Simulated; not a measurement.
# Ti4O6, a composed functional +U: a self-consistent calculation at fixed positions

Program: an electronic-structure code (development build), plane waves with its own PAW datasets. The cell is strained, with displaced atoms. It was generated, and needn't be a real material.

## Input

Lengths are in Å, energies in eV and positions fractional. Keys for the starting density, mixing and convergence are left out.

```yaml
crystal:
  lattice:
    - [5.47552726, -0.08081379, 0.05567703]
    - [2.92815506, 4.65654257, 0.08212854]
    - [3.01547126, 1.6664872, 4.3490798]
  atoms:
    - { symbol: Ti, position: [0.10038856, 0.12382683, 0.08490609], spin: 1.0 }
    - { symbol: Ti, position: [0.38712202, 0.39840519, 0.39350111], spin: 1.0 }
    - { symbol: Ti, position: [0.89194775, 0.91691245, 0.89313074], spin: 1.0 }
    - { symbol: Ti, position: [0.59422286, 0.58644914, 0.60459128], spin: 1.0 }
    - { symbol: O, position: [0.69316566, 0.80283481, 0.24607905] }
    - { symbol: O, position: [0.25382457, 0.66325862, 0.78585734] }
    - { symbol: O, position: [0.80273707, 0.23447701, 0.70146248] }
    - { symbol: O, position: [0.29634883, 0.19380083, 0.74883063] }
    - { symbol: O, position: [0.73486656, 0.3150775, 0.19868802] }
    - { symbol: O, position: [0.20189169, 0.77879434, 0.27640478] }
kpoints:
  mp_grid: { grid: [4, 4, 4], shift: [0.0, 0.5, 0.0] }
magnetization:
  spin_polarized: true
scf:
  occupations: { method: gaussian, width: 0.0142 }
hamiltonian:
  pseudopotentials: { kind: paw }
  xc: { exchange: { pbe: 0.47, rpw86: 0.53 }, correlation: lyp }
  hubbard:
    projectors: all-electron-ortho-atomic
    sites:
      - { species: Ti, l: d, u_eff: 1.87 }
      - { species: O, l: p, u_eff: 1.7 }
basis:
  ecutwfc: 420
```

## Result

- Free energy: -13451.0570 eV per cell, -1345.1057 eV per atom (its zero depends on the PAW datasets)
- Energy extrapolated to zero smearing: -13451.0570 eV per cell
- Valence electrons: 84
- k-points at the start of the run: 32
- Spin: collinear
- Total spin moment of the cell: about 0.0 μB

Electrons near each atom are the smooth valence density's integral over a sphere (radii in Å: Ti 1.40, O 0.95). The spheres may overlap, only waves up to 11 Å⁻¹ are summed, and the values aren't ionic charges. The spin moments are the program's own, from other spheres that don't overlap.

| Atom | Electrons | Spin moment, μB |
|---|---|---|
| Ti 1 | 15.22 | -0.08 |
| Ti 2 | 14.53 | 0.12 |
| Ti 3 | 15.11 | 0.08 |
| Ti 4 | 15.00 | -0.12 |
| O 5 | 6.28 | 0.00 |
| O 6 | 6.24 | 0.00 |
| O 7 | 6.54 | 0.00 |
| O 8 | 6.44 | 0.00 |
| O 9 | 6.24 | -0.01 |
| O 10 | 6.22 | 0.00 |

Long-wave Fourier components of the smooth valence density, as its integral over the cell times exp(-iG·r), in electrons:

| h k l | d, Å | Re | Im |
|---|---|---|---|
| 1 1 1 | 4.587 | -2.15 | 0.63 |
| 1 0 0 | 4.358 | -0.74 | -0.68 |
| 0 1 0 | 4.349 | -0.50 | -2.84 |
| 0 0 1 | 4.299 | 1.16 | 0.84 |
| 0 1 1 | 3.879 | 20.1 | -0.69 |
| 1 0 1 | 3.836 | 18.9 | 1.50 |
| 1 1 0 | 3.707 | 19.0 | 0.08 |
| 1 1 2 | 2.768 | -30.3 | -3.48 |
| 1 2 1 | 2.744 | -28.2 | -2.26 |
| 2 1 1 | 2.733 | -30.4 | -0.93 |
| 1 -1 0 | 2.689 | 18.7 | 2.36 |
| 1 0 -1 | 2.621 | 17.4 | -0.54 |
| 0 1 -1 | 2.604 | 16.1 | -0.92 |
| 1 2 2 | 2.388 | 1.75 | 3.87 |

This state isn't known to be the ground state.
